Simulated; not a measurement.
# SNOH2, a composed functional: a self-consistent calculation at fixed positions

Program: an electronic-structure code (development build), plane waves with its own PAW datasets. The system is an isolated atom, molecule or cluster in a periodic box.

## Input

Lengths are in Å, energies in eV and positions fractional. Keys for the starting density, mixing and convergence are left out.

```yaml
crystal:
  lattice:
    - [8.982968, 0.0, 0.0]
    - [0.0, 9.044611, 0.0]
    - [0.0, 0.0, 11.260618]
  atoms:
    - { symbol: S, position: [0.556973847, 0.446372039, 0.415545571] }
    - { symbol: "N", position: [0.504827149, 0.56109629, 0.535364248], spin: 1.0 }
    - { symbol: O, position: [0.443026153, 0.470141988, 0.621006589] }
    - { symbol: H, position: [0.498684876, 0.530454186, 0.327431671] }
    - { symbol: H, position: [0.524620097, 0.43890371, 0.672568329] }
kpoints:
  mp_grid: { grid: [1, 1, 1], shift: [0.0, 0.0, 0.0] }
magnetization:
  spin_polarized: true
scf:
  occupations: { method: fermi_dirac }
hamiltonian:
  pseudopotentials: { kind: paw }
  xc: { exchange: rpbe, correlation: lda }
basis:
  ecutwfc: 420
```

## Result

- Free energy: -1921.3472 eV per cell, -384.2694 eV per atom (its zero depends on the PAW datasets)
- Energy extrapolated to zero smearing: -1921.3466 eV per cell
- Valence electrons: 19
- k-points at the start of the run: 1
- Spin: collinear
- Total spin moment of the cell: about 1.0 μB

Electrons near each atom are the smooth valence density's integral over a sphere (radii in Å: S 1.32, N 1.02, O 0.95, H 0.66). The spheres may overlap, only waves up to 11 Å⁻¹ are summed, and the values aren't ionic charges. The spin moments are the program's own, from other spheres that don't overlap.

| Atom | Electrons | Spin moment, μB |
|---|---|---|
| S 1 | 5.64 | 0.03 |
| N 2 | 5.01 | 0.37 |
| O 3 | 5.96 | 0.02 |
| H 4 | 0.77 | 0.01 |
| H 5 | 1.03 | 0.01 |

Long-wave Fourier components of the smooth valence density, as its integral over the cell times exp(-iG·r), in electrons:

| h k l | d, Å | Re | Im |
|---|---|---|---|
| 0 0 1 | 11.261 | -14.8 | 2.26 |
| 0 1 0 | 9.045 | -16.9 | -1.17 |
| 1 0 0 | 8.983 | -17.1 | 0.03 |
| 0 1 1 | 7.052 | 13.0 | -1.70 |
| 0 1 -1 | 7.052 | 13.4 | 2.83 |
| 1 0 1 | 7.022 | 15.6 | -2.47 |
| 1 0 -1 | 7.022 | 11.1 | 1.98 |
| 1 1 0 | 6.374 | 15.3 | 1.02 |
| 1 -1 0 | 6.374 | 15.1 | -0.74 |
| 0 0 2 | 5.630 | 5.79 | -3.23 |
| 1 1 1 | 5.547 | -13.9 | 1.44 |
| 1 1 -1 | 5.547 | -10.0 | -1.94 |
| 1 -1 1 | 5.547 | -13.9 | 3.17 |
| 1 -1 -1 | 5.547 | -9.56 | -2.26 |

This state isn't known to be the ground state.
